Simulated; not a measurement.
# Ag2Se4Al, a composed functional: a self-consistent calculation at fixed positions

Program: an electronic-structure code (development build), plane waves with its own PAW datasets. The cell is a crystal's, with a point defect. It was generated, and needn't be a real material.

## Input

Lengths are in Å, energies in eV and positions fractional. Keys for the starting density, mixing and convergence are left out.

```yaml
crystal:
  lattice:
    - [0.013668, 5.862925, -0.033221]
    - [5.954169, 0.013668, -0.057334]
    - [3.03566, 2.968277, -5.459259]
  atoms:
    - { symbol: Ag, position: [0.992735, 0.99961, 0.996063] }
    - { symbol: Ag, position: [0.709833, 0.209366, 0.547675] }
    - { symbol: Se, position: [0.386081, 0.39163, 0.75473] }
    - { symbol: Se, position: [0.631114, 0.115748, 0.239563] }
    - { symbol: Se, position: [0.886775, 0.797834, 0.72675] }
    - { symbol: Se, position: [0.155398, 0.621274, 0.239221] }
    - { symbol: Al, position: [0.464929, 0.476718, 0.035511] }
kpoints:
  mp_grid: { grid: [4, 4, 4], shift: [0.0, 0.0, 0.0] }
magnetization:
  spin_polarized: false
scf:
  occupations: { method: fermi_dirac }
  lower_state_search: "off"
hamiltonian:
  pseudopotentials: { kind: paw }
  xc:
    exchange: { pbe: { weight: 1.0, kappa: 0.811, mu: 0.2373 } }
    correlation: lda
basis:
  ecutwfc: 420
```

## Result

- Free energy: -37936.2828 eV per cell, -5419.4690 eV per atom (its zero depends on the PAW datasets)
- Energy extrapolated to zero smearing: -37936.1730 eV per cell
- Valence electrons: 105
- k-points at the start of the run: 36
- Spin: not polarised

Electrons near each atom are the smooth valence density's integral over a sphere (radii in Å: Ag 1.40, Se 1.40, Al 1.40). The spheres may overlap, only waves up to 11 Å⁻¹ are summed, and the values aren't ionic charges.

| Atom | Electrons |
|---|---|
| Ag 1 | 18.09 |
| Ag 2 | 18.06 |
| Se 3 | 15.05 |
| Se 4 | 15.04 |
| Se 5 | 14.90 |
| Se 6 | 15.08 |
| Al 7 | 2.37 |

Long-wave Fourier components of the smooth valence density, as its integral over the cell times exp(-iG·r), in electrons:

| h k l | d, Å | Re | Im |
|---|---|---|---|
| 0 0 1 | 5.413 | 2.66 | 4.81 |
| 0 1 1 | 5.259 | 10.5 | 7.71 |
| 1 0 1 | 5.179 | 10.7 | -15.2 |
| 0 1 0 | 5.175 | 12.4 | -11.0 |
| 1 0 0 | 5.131 | 9.00 | 14.7 |
| 1 1 1 | 4.186 | 3.53 | -6.27 |
| 1 -1 0 | 4.168 | -0.59 | -1.56 |
| 1 1 2 | 3.346 | 33.9 | -43.3 |
| 1 -1 -1 | 3.311 | 15.2 | -38.6 |
| 1 -1 1 | 3.294 | 33.5 | 41.9 |
| 1 1 0 | 3.278 | 24.8 | 52.1 |
| 0 1 2 | 3.112 | 16.8 | -16.3 |
| 1 0 2 | 3.088 | 20.6 | 12.0 |
| 0 1 -1 | 3.060 | 7.99 | 14.2 |

This state isn't known to be the ground state.
